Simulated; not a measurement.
# Y3Ag3Mg3, r2SCAN: a self-consistent calculation at fixed positions

Program: an electronic-structure code (development build), plane waves with its own PAW datasets. The cell is strained, with displaced atoms. It was generated, and needn't be a real material.

## Input

Lengths are in Å, energies in eV and positions fractional. Keys for the starting density, mixing and convergence are left out.

```yaml
crystal:
  lattice:
    - [3.855195, 6.746691, 0.047341]
    - [-3.912354, 6.779692, 0.039302]
    - [0.004342, 0.02702, 4.19266]
  atoms:
    - { symbol: "Y", position: [0.591065, 0.42516, 0.492011] }
    - { symbol: "Y", position: [0.408031, 0.973598, 0.45347] }
    - { symbol: "Y", position: [0.994556, 0.602646, 0.484659] }
    - { symbol: Ag, position: [0.343206, 0.310046, 0.979411] }
    - { symbol: Ag, position: [0.671149, 0.679942, 0.998943] }
    - { symbol: Ag, position: [0.00529, 0.009625, 0.49356] }
    - { symbol: Mg, position: [0.259214, 0.744967, 0.000771] }
    - { symbol: Mg, position: [0.751458, 0.001973, 0.012856] }
    - { symbol: Mg, position: [0.993938, 0.262298, 0.977784] }
kpoints:
  mp_grid: { grid: [3, 3, 4], shift: [0.5, 0.5, 0.0] }
magnetization:
  spin_polarized: false
scf:
  occupations: { method: fermi_dirac }
  lower_state_search: "off"
hamiltonian:
  pseudopotentials: { kind: paw }
  xc: r2scan
basis:
  ecutwfc: 500
```

## Result

- Free energy: -40172.6168 eV per cell, -4463.6241 eV per atom (its zero depends on the PAW datasets)
- Energy extrapolated to zero smearing: -40172.4991 eV per cell
- Valence electrons: 120
- k-points at the start of the run: 19
- Spin: not polarised

Electrons near each atom are the smooth valence density's integral over a sphere (radii in Å: Y 1.40, Ag 1.40, Mg 1.40). The spheres may overlap, only waves up to 11 Å⁻¹ are summed, and the values aren't ionic charges.

| Atom | Electrons |
|---|---|
| Y 1 | 8.70 |
| Y 2 | 8.75 |
| Y 3 | 8.70 |
| Ag 4 | 18.10 |
| Ag 5 | 18.21 |
| Ag 6 | 18.15 |
| Mg 7 | 8.94 |
| Mg 8 | 8.92 |
| Mg 9 | 8.93 |

Long-wave Fourier components of the smooth valence density, as its integral over the cell times exp(-iG·r), in electrons:

| h k l | d, Å | Re | Im |
|---|---|---|---|
| 1 1 0 | 6.763 | 0.89 | -3.50 |
| 0 1 0 | 6.761 | 5.24 | 1.31 |
| 1 0 0 | 6.711 | 1.96 | 0.87 |
| 0 0 1 | 4.192 | 18.4 | -1.22 |
| 1 2 0 | 3.914 | 27.7 | 0.93 |
| 2 1 0 | 3.885 | 26.3 | -4.90 |
| 1 -1 0 | 3.884 | 27.2 | 2.03 |
| 1 1 1 | 3.584 | -20.4 | 2.19 |
| 0 1 1 | 3.570 | -10.7 | -4.27 |
| 1 0 1 | 3.569 | -16.2 | 1.78 |
| 0 1 -1 | 3.556 | -17.1 | 1.69 |
| 1 1 -1 | 3.543 | -18.9 | 2.70 |
| 1 0 -1 | 3.542 | -18.5 | 0.56 |
| 2 2 0 | 3.381 | 5.41 | -2.66 |

This state isn't known to be the ground state.
